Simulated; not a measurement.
# Au2SrSi2, PBE: a self-consistent calculation at fixed positions

Program: an electronic-structure code (development build), plane waves with its own PAW datasets. The cell is strained, with displaced atoms. It was generated, and needn't be a real material.

## Input

Lengths are in Å, energies in eV and positions fractional. Keys for the starting density, mixing and convergence are left out.

```yaml
crystal:
  lattice:
    - [0.008763, 4.395425, -0.017999]
    - [4.373386, 0.008763, 0.035052]
    - [2.150408, 2.222977, -5.044527]
  atoms:
    - { symbol: Au, position: [0.741882, 0.224153, 0.499679] }
    - { symbol: Au, position: [0.233717, 0.702226, 0.49392] }
    - { symbol: Sr, position: [0.978897, 0.027405, 0.027254] }
    - { symbol: Si, position: [0.381325, 0.430698, 0.247852] }
    - { symbol: Si, position: [0.592948, 0.639469, 0.720629] }
kpoints:
  mp_grid: { grid: [5, 5, 4], shift: [0.0, 0.0, 0.5] }
magnetization:
  spin_polarized: false
scf:
  occupations: { method: fermi_dirac }
  lower_state_search: "off"
hamiltonian:
  pseudopotentials: { kind: paw }
  xc: pbe
basis:
  ecutwfc: 420
```

## Result

- Free energy: -31115.5735 eV per cell, -6223.1147 eV per atom (its zero depends on the PAW datasets)
- Energy extrapolated to zero smearing: -31115.5390 eV per cell
- Valence electrons: 56
- k-points at the start of the run: 50
- Spin: not polarised

Electrons near each atom are the smooth valence density's integral over a sphere (radii in Å: Au 1.40, Sr 1.40, Si 1.40). The spheres may overlap, only waves up to 11 Å⁻¹ are summed, and the values aren't ionic charges.

| Atom | Electrons |
|---|---|
| Au 1 | 18.11 |
| Au 2 | 18.26 |
| Sr 3 | 8.11 |
| Si 4 | 3.86 |
| Si 5 | 3.62 |

Long-wave Fourier components of the smooth valence density, as its integral over the cell times exp(-iG·r), in electrons:

| h k l | d, Å | Re | Im |
|---|---|---|---|
| 0 0 1 | 5.052 | -24.9 | -1.94 |
| 1 0 1 | 4.043 | 2.81 | -0.77 |
| 0 1 0 | 4.037 | 1.14 | -0.86 |
| 1 0 0 | 4.018 | 3.75 | 0.64 |
| 0 1 1 | 3.990 | 6.10 | -1.21 |
| 1 1 1 | 3.106 | -15.8 | -8.89 |
| 1 -1 0 | 3.094 | -17.0 | 5.91 |
| 0 1 -1 | 2.689 | 5.92 | -0.08 |
| 1 0 2 | 2.684 | 6.39 | -0.33 |
| 1 0 -1 | 2.663 | 4.56 | 1.15 |
| 1 -1 1 | 2.659 | 24.4 | -2.36 |
| 1 1 0 | 2.653 | 23.9 | 6.09 |
| 0 1 2 | 2.648 | 2.45 | -2.56 |
| 1 1 2 | 2.640 | 22.2 | 5.56 |

This state isn't known to be the ground state.
